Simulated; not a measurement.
# CdNi3N, r2SCAN with spin-orbit coupling: a self-consistent calculation at fixed positions

Program: an electronic-structure code (development build), plane waves with its own PAW datasets. The cell is a known structure type with other elements put in, then strained and with its atoms displaced. It was generated, and needn't be a real material.

## Input

Lengths are in Å, energies in eV and positions fractional. Keys for the starting density, mixing and convergence are left out.

```yaml
crystal:
  lattice:
    - [3.897468, 0.080056, 0.00097]
    - [0.080056, 3.929987, -0.003672]
    - [0.00097, -0.003672, 3.816516]
  atoms:
    - { symbol: Cd, position: [0.959919, 0.046961, 0.971928] }
    - { symbol: Ni, position: [0.96168, 0.481021, 0.501425], spin: 2, spin_axis: [0.00025, -0.00096, 1.0] }
    - { symbol: Ni, position: [0.495462, 0.02003, 0.512753], spin: 2, spin_axis: [0.00025, -0.00096, 1.0] }
    - { symbol: Ni, position: [0.495602, 0.532909, 0.981536], spin: 2, spin_axis: [0.00025, -0.00096, 1.0] }
    - { symbol: "N", position: [0.477521, 0.503017, 0.539188] }
kpoints:
  mp_grid: { grid: [5, 5, 5], shift: [0.5, 0.5, 0.5] }
magnetization:
  noncollinear: true
  spin_orbit: true
scf:
  occupations: { method: fermi_dirac }
hamiltonian:
  pseudopotentials: { kind: paw_fr }
  xc: r2scan
basis:
  ecutwfc: 500
```

## Result

- Free energy: -26175.9846 eV per cell, -5235.1969 eV per atom (its zero depends on the PAW datasets)
- Energy extrapolated to zero smearing: -26175.9295 eV per cell
- Valence electrons: 79
- k-points at the start of the run: 125
- Spin: spinor wavefunctions, with every site's spin moment under 0.01 μB

Electrons near each atom are the smooth valence density's integral over a sphere (radii in Å: Cd 1.40, Ni 1.38, N 1.02). The spheres may overlap, only waves up to 11 Å⁻¹ are summed, and the values aren't ionic charges.

| Atom | Electrons |
|---|---|
| Cd 1 | 19.00 |
| Ni 2 | 18.08 |
| Ni 3 | 18.03 |
| Ni 4 | 18.37 |
| N 5 | 5.15 |

Long-wave Fourier components of the smooth valence density, as the integral over the cell of the density times exp(-iG·r), in electrons:

| h k l | d, Å | Re | Im |
|---|---|---|---|
| 0 1 0 | 3.928 | -3.77 | -5.09 |
| 1 0 0 | 3.895 | -4.28 | 6.12 |
| 0 0 1 | 3.817 | -3.61 | 6.75 |
| 1 1 0 | 2.824 | 3.44 | -5.93 |
| 0 1 -1 | 2.740 | 1.74 | 1.41 |
| 0 1 1 | 2.735 | 2.65 | 2.98 |
| 1 0 1 | 2.727 | 1.89 | -0.65 |
| 1 0 -1 | 2.725 | 2.69 | 1.48 |
| 1 -1 0 | 2.711 | 0.56 | 6.45 |
| 1 1 -1 | 2.271 | 41.5 | -2.64 |
| 1 1 1 | 2.269 | 41.9 | 2.94 |
| 1 -1 1 | 2.212 | 38.6 | 13.1 |
| 1 -1 -1 | 2.208 | 41.0 | 8.22 |
| 0 2 0 | 1.964 | 39.1 | -9.40 |

This state isn't known to be the ground state.
